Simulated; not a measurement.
# InSmCd2, PBE: a self-consistent calculation at fixed positions

Program: an electronic-structure code (development build), plane waves with its own PAW datasets. The cell is a known structure type with other elements put in, then strained and with its atoms displaced. It was generated, and needn't be a real material.

## Input

Lengths are in Å, energies in eV and positions fractional. Keys for the starting density, mixing and convergence are left out.

```yaml
crystal:
  lattice:
    - [0.077424, 3.604582, 3.485876]
    - [3.68953, 0.04039, 3.52291]
    - [3.816698, 3.768784, -0.086778]
  atoms:
    - { symbol: In, position: [0.015252, 0.995737, 0.980083] }
    - { symbol: Sm, position: [0.510881, 0.524616, 0.460777] }
    - { symbol: Cd, position: [0.267836, 0.248449, 0.204847] }
    - { symbol: Cd, position: [0.741578, 0.739308, 0.753558] }
kpoints:
  mp_grid: { grid: [5, 4, 4], shift: [0.0, 0.5, 0.0] }
magnetization:
  spin_polarized: false
scf:
  occupations: { method: fermi_dirac }
  lower_state_search: "off"
hamiltonian:
  pseudopotentials: { kind: paw }
  xc: pbe
basis:
  ecutwfc: 420
```

## Result

- Free energy: -30347.9600 eV per cell, -7586.9900 eV per atom (its zero depends on the PAW datasets)
- Energy extrapolated to zero smearing: -30347.5638 eV per cell
- Valence electrons: 69
- k-points at the start of the run: 40
- Spin: not polarised

Electrons near each atom are the smooth valence density's integral over a sphere (radii in Å: In 1.40, Sm 1.40, Cd 1.40). The spheres may overlap, only waves up to 11 Å⁻¹ are summed, and the values aren't ionic charges.

| Atom | Electrons |
|---|---|
| In 1 | 11.43 |
| Sm 2 | 13.75 |
| Cd 3 | 18.82 |
| Cd 4 | 18.82 |

Long-wave Fourier components of the smooth valence density, as its integral over the cell times exp(-iG·r), in electrons:

| h k l | d, Å | Re | Im |
|---|---|---|---|
| 0 0 1 | 4.348 | 3.46 | -0.95 |
| 1 1 1 | 4.209 | -3.00 | 0.10 |
| 0 1 0 | 4.156 | -2.40 | 1.96 |
| 1 0 0 | 4.098 | -4.22 | -0.07 |
| 0 1 1 | 3.710 | -10.7 | -2.80 |
| 1 0 1 | 3.661 | -11.1 | -0.95 |
| 1 1 0 | 3.546 | -11.3 | -3.09 |
| 1 1 2 | 2.680 | 37.5 | 9.75 |
| 0 1 -1 | 2.591 | 36.8 | -5.69 |
| 1 0 -1 | 2.579 | 36.3 | -7.41 |
| 1 2 1 | 2.548 | 36.9 | 3.78 |
| 1 -1 0 | 2.537 | 37.0 | -1.76 |
| 2 1 1 | 2.505 | 36.6 | 1.99 |
| 0 1 2 | 2.275 | -6.14 | -2.28 |

This state isn't known to be the ground state.
